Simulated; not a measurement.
# Ti2B4, a composed functional: a self-consistent calculation at fixed positions

Program: an electronic-structure code (development build), plane waves with its own PAW datasets. The cell is a known structure type with other elements put in, at an estimated volume. It was generated, and needn't be a real material.

## Input

Lengths are in Å, energies in eV and positions fractional. Keys for the starting density, mixing and convergence are left out.

```yaml
crystal:
  lattice:
    - [-3.464253, 2.011261, 0.0]
    - [0.0, 2.011261, 3.583289]
    - [3.464253, 2.011261, 0.0]
  atoms:
    - { symbol: Ti, position: [0.0, 0.0, 0.0] }
    - { symbol: Ti, position: [0.75, 0.5, 0.25] }
    - { symbol: B, position: [0.66328, 0.0, 0.33672] }
    - { symbol: B, position: [0.33672, 0.0, 0.66328] }
    - { symbol: B, position: [0.08672, 0.5, 0.91328] }
    - { symbol: B, position: [0.41328, 0.5, 0.58672] }
kpoints:
  mp_grid: { grid: [4, 3, 4], shift: [0, 0, 0] }
magnetization:
  spin_polarized: false
scf:
  occupations: { method: fermi_dirac, width: 0.0939 }
hamiltonian:
  pseudopotentials: { kind: paw }
  xc: { exchange: pbe, correlation: pbe, exx: { coeff: 0.263 } }
basis:
  ecutwfc: 420
```

## Result

The hybrid ran on the mesh above. Its free energy and density were then corrected to a 6×5×6 mesh, by adding the change that a PBE run showed between the two meshes.

- Free energy: -5618.0215 eV per cell, -936.3369 eV per atom (its zero depends on the PAW datasets)
- Valence electrons: 36
- k-points at the start of the run: 17
- Spin: not polarised

Electrons near each atom are the smooth valence density's integral over a sphere (radii in Å: Ti 1.40, B 1.15). The spheres may overlap, only waves up to 11 Å⁻¹ are summed, and the values aren't ionic charges.

| Atom | Electrons |
|---|---|
| Ti 1 | 12.09 |
| Ti 2 | 12.09 |
| B 3 | 3.00 |
| B 4 | 3.01 |
| B 5 | 3.00 |
| B 6 | 3.01 |

Long-wave Fourier components of the smooth valence density, as its integral over the cell times exp(-iG·r), in electrons:

| h k l | d, Å | Re | Im |
|---|---|---|---|
| 1 0 0 | 3.130 | 6.12 | 6.12 |
| 0 0 1 | 3.130 | 6.12 | -6.12 |
| 0 1 1 | 3.130 | 6.12 | 6.12 |
| 1 1 0 | 3.130 | 6.12 | -6.12 |
| 1 -1 -1 | 2.491 | 10.5 | 0.00 |
| 1 1 -1 | 2.491 | 10.5 | 0.00 |
| 0 1 -1 | 1.969 | 4.15 | -4.15 |
| 0 2 1 | 1.969 | 4.15 | -4.15 |
| 1 2 0 | 1.969 | 4.15 | 4.15 |
| 1 -1 0 | 1.969 | 4.15 | -4.15 |
| 2 0 -1 | 1.929 | 5.44 | -5.44 |
| 1 0 -2 | 1.929 | 5.44 | -5.44 |
| 1 -1 -2 | 1.929 | 5.44 | 5.44 |
| 2 1 -1 | 1.929 | 5.44 | 5.44 |

This state isn't known to be the ground state.
